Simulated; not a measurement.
# ILiSnAu, PBEsol with spin-orbit coupling: a self-consistent calculation at fixed positions

Program: an electronic-structure code (development build), plane waves with its own PAW datasets. The cell is a known structure type with other elements put in, then strained and with its atoms displaced. It was generated, and needn't be a real material.

## Input

Lengths are in Å, energies in eV and positions fractional. Keys for the starting density, mixing and convergence are left out.

```yaml
crystal:
  lattice:
    - [0.04652, 3.78302, 3.47563]
    - [3.71079, -0.009717, 3.531867]
    - [3.64553, 3.773997, 0.055543]
  atoms:
    - { symbol: I, position: [0.511706, 0.534704, 0.480425] }
    - { symbol: Li, position: [0.73911, 0.759775, 0.73439] }
    - { symbol: Sn, position: [0.001067, 0.970084, 0.986872] }
    - { symbol: Au, position: [0.245735, 0.283452, 0.245669] }
kpoints:
  mp_grid: { grid: [4, 4, 4], shift: [0.0, 0.0, 0.5] }
magnetization:
  noncollinear: true
  spin_orbit: true
scf:
  occupations: { method: fermi_dirac }
hamiltonian:
  pseudopotentials: { kind: paw_fr }
  xc: pbesol
basis:
  ecutwfc: 420
```

## Result

- Free energy: -26633.8163 eV per cell, -6658.4541 eV per atom (its zero depends on the PAW datasets)
- Energy extrapolated to zero smearing: -26633.7686 eV per cell
- Valence electrons: 53
- k-points at the start of the run: 32
- Spin: spinor wavefunctions, with every site's spin moment under 0.01 μB

Electrons near each atom are the smooth valence density's integral over a sphere (radii in Å: I 1.40, Li 1.40, Sn 1.40, Au 1.40). The spheres may overlap, only waves up to 11 Å⁻¹ are summed, and the values aren't ionic charges.

| Atom | Electrons |
|---|---|
| I 1 | 15.04 |
| Li 2 | 2.45 |
| Sn 3 | 12.10 |
| Au 4 | 17.74 |

Long-wave Fourier components of the smooth valence density, as its integral over the cell times exp(-iG·r), in electrons:

| h k l | d, Å | Re | Im |
|---|---|---|---|
| 0 1 0 | 4.245 | -5.29 | -7.65 |
| 1 1 1 | 4.231 | -0.10 | 17.3 |
| 1 0 0 | 4.154 | -2.16 | -11.7 |
| 0 0 1 | 4.141 | -2.19 | -13.2 |
| 1 0 1 | 3.783 | 5.66 | 0.24 |
| 0 1 1 | 3.654 | 5.38 | 3.82 |
| 1 1 0 | 3.475 | 4.97 | 0.78 |
| 1 -1 0 | 2.635 | 27.5 | 2.55 |
| 1 1 2 | 2.622 | 27.3 | 1.01 |
| 0 1 -1 | 2.559 | 26.4 | -4.79 |
| 2 1 1 | 2.559 | 26.6 | -1.32 |
| 1 2 1 | 2.558 | 25.2 | -3.74 |
| 1 0 -1 | 2.479 | 26.2 | -2.30 |
| 1 -1 1 | 2.265 | 0.62 | -9.33 |

This state isn't known to be the ground state.
